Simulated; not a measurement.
# Cs4As4Os2, a composed functional: a self-consistent calculation at fixed positions

Program: an electronic-structure code (development build), plane waves with its own PAW datasets. The cell is a known structure type with other elements put in, at an estimated volume. It was generated, and needn't be a real material.

## Input

Lengths are in Å, energies in eV and positions fractional. Keys for the starting density, mixing and convergence are left out.

```yaml
crystal:
  lattice:
    - [6.913844, 0.0, 0.0]
    - [3.456922, -7.256056, 0.0]
    - [0.0, 0.0, -6.012475]
  atoms:
    - { symbol: Cs, position: [0.40888, 0.18224, 0.75] }
    - { symbol: Cs, position: [0.59112, 0.81776, 0.25] }
    - { symbol: Cs, position: [0.79154, 0.41692, 0.75] }
    - { symbol: Cs, position: [0.20846, 0.58308, 0.25] }
    - { symbol: As, position: [0.28591, 0.79504, 0.75] }
    - { symbol: As, position: [0.71409, 0.20496, 0.25] }
    - { symbol: As, position: [0.08095, 0.20496, 0.25] }
    - { symbol: As, position: [0.91905, 0.79504, 0.75] }
    - { symbol: Os, position: [0.0, 0.0, 0.0] }
    - { symbol: Os, position: [0.0, 0.0, 0.5] }
kpoints:
  mp_grid: { grid: [3, 3, 3], shift: [0.0, 0.5, 0.0] }
magnetization:
  spin_polarized: false
scf:
  occupations: { method: fermi_dirac }
  lower_state_search: "off"
hamiltonian:
  pseudopotentials: { kind: paw }
  xc: { exchange: r2scan, correlation: pbe }
basis:
  ecutwfc: 500
```

## Result

- Free energy: -64989.7199 eV per cell, -6498.9720 eV per atom (its zero depends on the PAW datasets)
- Energy extrapolated to zero smearing: -64989.5825 eV per cell
- Valence electrons: 128
- k-points at the start of the run: 8
- Spin: not polarised

Electrons near each atom are the smooth valence density's integral over a sphere (radii in Å: Cs 1.40, As 1.40, Os 1.40). The spheres may overlap, only waves up to 11 Å⁻¹ are summed, and the values aren't ionic charges.

| Atom | Electrons |
|---|---|
| Cs 1 | 6.72 |
| Cs 2 | 6.72 |
| Cs 3 | 6.75 |
| Cs 4 | 6.75 |
| As 5 | 14.29 |
| As 6 | 14.29 |
| As 7 | 14.29 |
| As 8 | 14.29 |
| Os 9 | 14.93 |
| Os 10 | 14.93 |

Long-wave Fourier components of the smooth valence density, as its integral over the cell times exp(-iG·r), in electrons:

| h k l | d, Å | Re | Im |
|---|---|---|---|
| 0 1 0 | 7.256 | 38.0 | 0.00 |
| 1 0 0 | 6.242 | 37.8 | 0.00 |
| 1 1 0 | 6.242 | 37.8 | 0.00 |
| 0 1 1 | 4.630 | -32.7 | 0.00 |
| 0 1 -1 | 4.630 | 32.7 | 0.00 |
| 1 0 1 | 4.330 | 7.37 | 0.00 |
| 1 0 -1 | 4.330 | -7.37 | 0.00 |
| 1 1 1 | 4.330 | -7.37 | 0.00 |
| 1 1 -1 | 4.330 | 7.37 | 0.00 |
| 1 2 0 | 3.964 | 10.9 | 0.00 |
| 1 -1 0 | 3.964 | 10.9 | 0.00 |
| 0 2 0 | 3.628 | -18.0 | 0.00 |
| 2 1 0 | 3.457 | 6.14 | 0.00 |
| 1 2 1 | 3.309 | -28.2 | 0.00 |

This state isn't known to be the ground state.
